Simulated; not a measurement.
# Zn2Ge2Li4, a composed functional: a self-consistent calculation at fixed positions

Program: an electronic-structure code (development build), plane waves with its own PAW datasets. The cell is strained, with displaced atoms. It was generated, and needn't be a real material.

## Input

Lengths are in Å, energies in eV and positions fractional. Keys for the starting density, mixing and convergence are left out.

```yaml
crystal:
  lattice:
    - [-3.00966, 6.341115, 3.128453]
    - [2.952133, 0.026995, 3.016936]
    - [2.951569, 3.127732, 0.02756]
  atoms:
    - { symbol: Zn, position: [0.368341, 0.091613, 0.770829] }
    - { symbol: Zn, position: [0.840437, 0.59816, 0.775591] }
    - { symbol: Ge, position: [0.239296, 0.754929, 0.507427] }
    - { symbol: Ge, position: [0.765918, 0.275916, 0.444953] }
    - { symbol: Li, position: [0.015696, 0.009951, 0.9913] }
    - { symbol: Li, position: [0.495075, 0.466708, 0.000239] }
    - { symbol: Li, position: [0.136895, 0.399204, 0.248057] }
    - { symbol: Li, position: [0.619382, 0.85048, 0.264855] }
kpoints:
  mp_grid: { grid: [3, 5, 5], shift: [0.0, 0.0, 0.0] }
magnetization:
  spin_polarized: false
scf:
  occupations: { method: fermi_dirac }
  lower_state_search: "off"
hamiltonian:
  pseudopotentials: { kind: paw }
  xc:
    exchange: { pbe: { weight: 1.0, kappa: 0.885, mu: 0.1046 } }
    correlation: pbe
basis:
  ecutwfc: 420
```

## Result

- Free energy: -15820.2894 eV per cell, -1977.5362 eV per atom (its zero depends on the PAW datasets)
- Energy extrapolated to zero smearing: -15820.2760 eV per cell
- Valence electrons: 64
- k-points at the start of the run: 38
- Spin: not polarised

Electrons near each atom are the smooth valence density's integral over a sphere (radii in Å: Zn 1.40, Ge 1.40, Li 1.40). The spheres may overlap, only waves up to 11 Å⁻¹ are summed, and the values aren't ionic charges.

| Atom | Electrons |
|---|---|
| Zn 1 | 11.36 |
| Zn 2 | 11.42 |
| Ge 3 | 13.03 |
| Ge 4 | 13.07 |
| Li 5 | 2.79 |
| Li 6 | 2.91 |
| Li 7 | 3.02 |
| Li 8 | 2.89 |

Long-wave Fourier components of the smooth valence density, as the integral over the cell of the density times exp(-iG·r), in electrons:

| h k l | d, Å | Re | Im |
|---|---|---|---|
| 1 0 0 | 7.136 | 0.39 | 0.60 |
| 1 0 1 | 3.721 | 1.44 | -0.78 |
| 0 1 0 | 3.627 | -1.61 | 0.34 |
| 0 1 1 | 3.592 | -2.90 | 0.14 |
| 2 0 0 | 3.568 | -21.7 | 13.8 |
| 1 1 1 | 3.523 | -13.8 | -14.5 |
| 0 0 1 | 3.484 | -13.9 | 11.0 |
| 1 -1 0 | 3.484 | -17.9 | -16.2 |
| 2 0 1 | 3.141 | 2.81 | 0.56 |
| 1 1 0 | 3.030 | 3.09 | -7.27 |
| 1 -1 -1 | 2.966 | 2.14 | -3.30 |
| 2 1 1 | 2.852 | 0.89 | 0.57 |
| 2 -1 0 | 2.795 | 0.09 | 2.41 |
| 1 0 -1 | 2.754 | -3.97 | 1.68 |

This state isn't known to be the ground state.
